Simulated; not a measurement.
# Ta2O7SrLi2, a composed functional: a self-consistent calculation at fixed positions

Program: an electronic-structure code (development build), plane waves with its own PAW datasets. The cell is strained, with displaced atoms. It was generated, and needn't be a real material.

## Input

Lengths are in Å, energies in eV and positions fractional. Keys for the starting density, mixing and convergence are left out.

```yaml
crystal:
  lattice:
    - [-0.005628, 3.920763, -0.005248]
    - [3.843812, -0.005628, -0.015361]
    - [1.95448, 1.969658, -8.948213]
  atoms:
    - { symbol: Ta, position: [0.416952, 0.411122, 0.228417] }
    - { symbol: Ta, position: [0.657287, 0.630251, 0.779354] }
    - { symbol: O, position: [0.295253, 0.293183, 0.452587] }
    - { symbol: O, position: [0.738763, 0.684878, 0.542639] }
    - { symbol: O, position: [0.586365, 0.159446, 0.791326] }
    - { symbol: O, position: [0.145097, 0.58819, 0.790606] }
    - { symbol: O, position: [0.407904, 0.970371, 0.198456] }
    - { symbol: O, position: [0.9367, 0.330877, 0.210639] }
    - { symbol: Sr, position: [0.982999, 0.986888, 0.996542] }
    - { symbol: O, position: [0.442247, 0.533659, 0.998921] }
    - { symbol: Li, position: [0.724097, 0.265311, 0.489843] }
    - { symbol: Li, position: [0.205134, 0.708573, 0.519533] }
kpoints:
  mp_grid: { grid: [5, 5, 2], shift: [0.0, 0.5, 0.5] }
magnetization:
  spin_polarized: false
scf:
  occupations: { method: gaussian, width: 0.2484 }
  lower_state_search: "off"
hamiltonian:
  pseudopotentials: { kind: paw }
  xc: { exchange: { rpw86: 0.29, pbe: 0.71 }, correlation: lda }
basis:
  ecutwfc: 420
```

## Result

- Free energy: -28142.0113 eV per cell, -2345.1676 eV per atom (its zero depends on the PAW datasets)
- Energy extrapolated to zero smearing: -28142.0113 eV per cell
- Valence electrons: 84
- k-points at the start of the run: 25
- Spin: not polarised

Electrons near each atom are the smooth valence density's integral over a sphere (radii in Å: Ta 1.40, O 0.95, Sr 1.40, Li 1.40). The spheres may overlap, only waves up to 11 Å⁻¹ are summed, and the values aren't ionic charges.

| Atom | Electrons |
|---|---|
| Ta 1 | 12.07 |
| Ta 2 | 12.05 |
| O 3 | 5.75 |
| O 4 | 5.72 |
| O 5 | 5.93 |
| O 6 | 5.87 |
| O 7 | 5.95 |
| O 8 | 5.84 |
| Sr 9 | 8.15 |
| O 10 | 5.86 |
| Li 11 | 4.04 |
| Li 12 | 3.91 |

Long-wave Fourier components of the smooth valence density, as its integral over the cell times exp(-iG·r), in electrons:

| h k l | d, Å | Re | Im |
|---|---|---|---|
| 0 0 1 | 8.938 | 7.87 | 0.22 |
| 0 0 2 | 4.469 | -9.58 | 0.70 |
| 1 0 1 | 3.832 | -12.1 | -0.21 |
| 1 0 0 | 3.828 | -12.7 | -0.41 |
| 0 1 1 | 3.764 | -11.3 | -1.63 |
| 0 1 0 | 3.752 | -14.6 | -2.29 |
| 1 0 2 | 3.279 | 10.4 | -1.90 |
| 1 0 -1 | 3.271 | 10.9 | -2.68 |
| 0 1 2 | 3.242 | 8.76 | 2.40 |
| 0 1 -1 | 3.218 | 16.3 | 3.57 |
| 0 0 3 | 2.979 | -19.6 | 0.30 |
| 1 -1 0 | 2.749 | 8.92 | -0.19 |
| 1 1 1 | 2.741 | 7.57 | -0.96 |
| 1 0 3 | 2.645 | 5.76 | -0.54 |

This state isn't known to be the ground state.
